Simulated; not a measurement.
# Te4Th2I4, r2SCAN with spin-orbit coupling: a self-consistent calculation at fixed positions

Program: an electronic-structure code (development build), plane waves with its own PAW datasets. The cell is strained, with displaced atoms. It was generated, and needn't be a real material.

## Input

Lengths are in Å, energies in eV and positions fractional. Keys for the starting density, mixing and convergence are left out.

```yaml
crystal:
  lattice:
    - [7.721428, -0.032167, 0.092515]
    - [3.890886, -7.113509, 0.022519]
    - [2.745032, -0.035646, -7.131418]
  atoms:
    - { symbol: Te, position: [0.133283, 0.003546, 0.663849] }
    - { symbol: Te, position: [0.862497, 0.003299, 0.345265] }
    - { symbol: Th, position: [0.147288, 0.715217, 0.996183] }
    - { symbol: Th, position: [0.85343, 0.294286, 0.000616] }
    - { symbol: Te, position: [0.65811, 0.003022, 0.128007] }
    - { symbol: Te, position: [0.338913, 0.003757, 0.8709] }
    - { symbol: I, position: [0.440967, 0.58161, 0.254471] }
    - { symbol: I, position: [0.971998, 0.592073, 0.766024] }
    - { symbol: I, position: [0.562483, 0.429267, 0.739443] }
    - { symbol: I, position: [0.024772, 0.416605, 0.252077] }
kpoints:
  mp_grid: { grid: [3, 3, 3], shift: [0.5, 0.5, 0.0] }
magnetization:
  noncollinear: true
  spin_orbit: true
scf:
  occupations: { method: fermi_dirac }
hamiltonian:
  pseudopotentials: { kind: paw_fr }
  xc: r2scan
basis:
  ecutwfc: 500
```

## Result

- Free energy: -84436.0879 eV per cell, -8443.6088 eV per atom (its zero depends on the PAW datasets)
- Energy extrapolated to zero smearing: -84436.0875 eV per cell
- Valence electrons: 156
- k-points at the start of the run: 14
- Spin: spinor wavefunctions, with every site's spin moment under 0.01 μB

Electrons near each atom are the smooth valence density's integral over a sphere (radii in Å: Te 1.40, Th 1.40, I 1.40). The spheres may overlap, only waves up to 11 Å⁻¹ are summed, and the values aren't ionic charges.

| Atom | Electrons |
|---|---|
| Te 1 | 14.22 |
| Te 2 | 14.17 |
| Th 3 | 8.47 |
| Th 4 | 8.46 |
| Te 5 | 14.17 |
| Te 6 | 14.20 |
| I 7 | 15.17 |
| I 8 | 15.19 |
| I 9 | 15.17 |
| I 10 | 15.16 |

Long-wave Fourier components of the smooth valence density, as its integral over the cell times exp(-iG·r), in electrons:

| h k l | d, Å | Re | Im |
|---|---|---|---|
| 0 0 1 | 7.164 | 23.1 | 0.56 |
| 0 1 0 | 7.097 | -0.49 | 0.54 |
| 1 1 0 | 6.463 | 16.5 | -1.19 |
| 1 0 0 | 6.435 | 15.9 | 0.68 |
| 1 1 1 | 5.786 | 8.08 | 0.46 |
| 1 0 1 | 5.740 | 11.2 | 0.11 |
| 0 1 1 | 5.059 | -1.41 | 1.56 |
| 0 1 -1 | 5.025 | 2.34 | 0.60 |
| 1 0 -1 | 4.191 | -23.2 | -1.16 |
| 1 1 -1 | 4.189 | -28.7 | -0.23 |
| 1 2 0 | 3.970 | -13.9 | 1.62 |
| 1 -1 0 | 3.951 | -10.3 | -0.48 |
| 2 1 1 | 3.808 | -1.74 | -0.15 |
| 1 2 1 | 3.804 | 35.3 | -2.85 |

This state isn't known to be the ground state.
